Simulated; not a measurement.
# Mg7ReBr16, a composed functional: a self-consistent calculation at fixed positions

Program: an electronic-structure code (development build), plane waves with its own PAW datasets. The cell is a crystal's, with a point defect. It was generated, and needn't be a real material. It carries a charge of -1 e.

## Input

Lengths are in Å, energies in eV and positions fractional. Keys for the starting density, mixing and convergence are left out.

```yaml
crystal:
  lattice:
    - [7.650604, 0.047557, 0.126289]
    - [-3.784116, 6.35788, -0.051548]
    - [0.207498, 0.022002, 12.380458]
  atoms:
    - { symbol: Mg, position: [0.001688, 0.999092, 0.996191] }
    - { symbol: Mg, position: [0.999314, 0.484298, 0.000297] }
    - { symbol: Mg, position: [0.495352, 0.988613, 0.996501] }
    - { symbol: Re, position: [0.511059, 0.002433, 0.498277] }
    - { symbol: Mg, position: [0.502983, 0.506726, 0.000624] }
    - { symbol: Mg, position: [0.51483, 0.497683, 0.5028] }
    - { symbol: Mg, position: [0.999974, 0.000996, 0.503504] }
    - { symbol: Mg, position: [0.998594, 0.498879, 0.498998] }
    - { symbol: Br, position: [0.150295, 0.320964, 0.128299] }
    - { symbol: Br, position: [0.148131, 0.831146, 0.122749] }
    - { symbol: Br, position: [0.666932, 0.328466, 0.12126] }
    - { symbol: Br, position: [0.648873, 0.318155, 0.623807] }
    - { symbol: Br, position: [0.655841, 0.822627, 0.12952] }
    - { symbol: Br, position: [0.671405, 0.841271, 0.619206] }
    - { symbol: Br, position: [0.153456, 0.325772, 0.626615] }
    - { symbol: Br, position: [0.165011, 0.834271, 0.622708] }
    - { symbol: Br, position: [0.839673, 0.176966, 0.368032] }
    - { symbol: Br, position: [0.832259, 0.668479, 0.381498] }
    - { symbol: Br, position: [0.335884, 0.166963, 0.373575] }
    - { symbol: Br, position: [0.353023, 0.184437, 0.877583] }
    - { symbol: Br, position: [0.335853, 0.666426, 0.37667] }
    - { symbol: Br, position: [0.348058, 0.67939, 0.883687] }
    - { symbol: Br, position: [0.822185, 0.153577, 0.874867] }
    - { symbol: Br, position: [0.82252, 0.672618, 0.872714] }
kpoints:
  mp_grid: { grid: [3, 3, 2], shift: [0.0, 0.0, 0.0] }
magnetization:
  spin_polarized: false
scf:
  occupations: { method: fermi_dirac }
  lower_state_search: "off"
hamiltonian:
  pseudopotentials: { kind: paw }
  xc: { exchange: slater, correlation: pbe }
total_charge: -1
basis:
  ecutwfc: 420
```

## Result

- Free energy: -66233.9602 eV per cell, -2759.7483 eV per atom (its zero depends on the PAW datasets)
- Energy extrapolated to zero smearing: -66233.9236 eV per cell
- Valence electrons: 198
- k-points at the start of the run: 10
- Spin: not polarised

Electrons near each atom are the smooth valence density's integral over a sphere (radii in Å: Mg 1.40, Re 1.40, Br 1.40). The spheres may overlap, only waves up to 11 Å⁻¹ are summed, and the values aren't ionic charges.

| Atom | Electrons |
|---|---|
| Mg 1 | 9.01 |
| Mg 2 | 8.98 |
| Mg 3 | 9.10 |
| Re 4 | 13.56 |
| Mg 5 | 9.08 |
| Mg 6 | 9.03 |
| Mg 7 | 9.05 |
| Mg 8 | 9.00 |
| Br 9 | 6.07 |
| Br 10 | 6.07 |
| Br 11 | 6.08 |
| Br 12 | 6.14 |
| Br 13 | 6.07 |
| Br 14 | 6.13 |
| Br 15 | 6.08 |
| Br 16 | 6.08 |
| Br 17 | 6.08 |
| Br 18 | 6.12 |
| Br 19 | 6.07 |
| Br 20 | 6.09 |
| Br 21 | 6.09 |
| Br 22 | 6.13 |
| Br 23 | 6.10 |
| Br 24 | 6.08 |

Long-wave Fourier components of the smooth valence density, as the integral over the cell of the density times exp(-iG·r), in electrons:

| h k l | d, Å | Re | Im |
|---|---|---|---|
| 0 0 1 | 12.375 | -4.98 | -0.03 |
| 1 0 0 | 6.596 | -5.07 | 3.29 |
| 1 -1 0 | 6.524 | -3.46 | 1.38 |
| 0 1 0 | 6.381 | 5.43 | -0.75 |
| 0 0 2 | 6.188 | 76.0 | 0.32 |
| 1 0 1 | 5.896 | 2.49 | -2.42 |
| 1 -1 1 | 5.835 | 4.63 | 2.46 |
| 1 0 -1 | 5.749 | 3.54 | -0.03 |
| 1 -1 -1 | 5.708 | 3.82 | 0.86 |
| 0 1 1 | 5.679 | -3.91 | 1.91 |
| 0 1 -1 | 5.664 | -3.91 | -0.44 |
| 1 0 2 | 4.583 | -4.32 | -1.12 |
| 1 -1 2 | 4.550 | -3.82 | -0.44 |
| 0 1 2 | 4.449 | 2.14 | 1.24 |

This state isn't known to be the ground state.
